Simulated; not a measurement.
# U2P2, r2SCAN: a self-consistent calculation at fixed positions

Program: an electronic-structure code (development build), plane waves with its own PAW datasets. The cell is a known structure type with other elements put in, at an estimated volume. It was generated, and needn't be a real material.

## Input

Lengths are in Å, energies in eV and positions fractional. Keys for the starting density, mixing and convergence are left out.

```yaml
crystal:
  lattice:
    - [5.83295133, 2.91647566, 2.91647566]
    - [2.91647566, 5.83295133, 2.91647566]
    - [2.91647566, 2.91647566, 5.83295133]
  atoms:
    - { symbol: U, position: [0.0, 0.0, 0.0], spin: 3.0 }
    - { symbol: U, position: [0.5, 0.5, 0.5], spin: 3.0 }
    - { symbol: P, position: [0.25, 0.25, 0.25] }
    - { symbol: P, position: [0.75, 0.75, 0.75] }
kpoints:
  mp_grid: { grid: [5, 5, 5], shift: [0.5, 0.5, 0.5] }
magnetization:
  spin_polarized: true
scf:
  occupations: { method: fermi_dirac }
hamiltonian:
  pseudopotentials: { kind: paw }
  xc: r2scan
basis:
  ecutwfc: 500
```

## Result

- Free energy: -29721.7738 eV per cell, -7430.4435 eV per atom (its zero depends on the PAW datasets)
- Energy extrapolated to zero smearing: -29721.7249 eV per cell
- Valence electrons: 38
- k-points at the start of the run: 63 (the crystal's symmetry wasn't imposed)
- Spin: collinear
- Total spin moment of the cell: about 5.5 μB

Electrons near each atom are the smooth valence density's integral over a sphere (radii in Å: U 1.40, P 1.39). The spheres may overlap, only waves up to 11 Å⁻¹ are summed, and the values aren't ionic charges. The spin moments are the program's own, from other spheres that don't overlap.

| Atom | Electrons | Spin moment, μB |
|---|---|---|
| U 1 | 10.83 | 2.38 |
| U 2 | 10.83 | 2.38 |
| P 3 | 4.70 | -0.09 |
| P 4 | 4.70 | -0.09 |

Long-wave Fourier components of the smooth valence density, as the integral over the cell of the density times exp(-iG·r), in electrons:

| h k l | d, Å | Re | Im |
|---|---|---|---|
| 1 0 1 | 3.368 | 8.39 | 0.00 |
| 1 1 0 | 3.368 | 8.39 | 0.00 |
| 0 1 1 | 3.368 | 8.39 | 0.00 |
| 2 2 2 | 3.368 | 8.40 | 0.00 |
| 1 1 2 | 2.917 | 13.9 | 0.00 |
| 1 2 1 | 2.917 | 13.9 | 0.00 |
| 2 1 1 | 2.917 | 13.9 | 0.00 |
| 0 1 -1 | 2.062 | 5.41 | 0.00 |
| 1 0 -1 | 2.062 | 5.41 | 0.00 |
| 1 -1 0 | 2.062 | 5.41 | 0.00 |
| 3 2 3 | 2.062 | 5.41 | 0.00 |
| 3 3 2 | 2.062 | 5.41 | 0.00 |
| 2 3 3 | 2.062 | 5.41 | 0.00 |
| 0 0 2 | 1.759 | 2.63 | 0.00 |

This state isn't known to be the ground state. An open f shell has many self-consistent states, and a run often ends in a higher one.
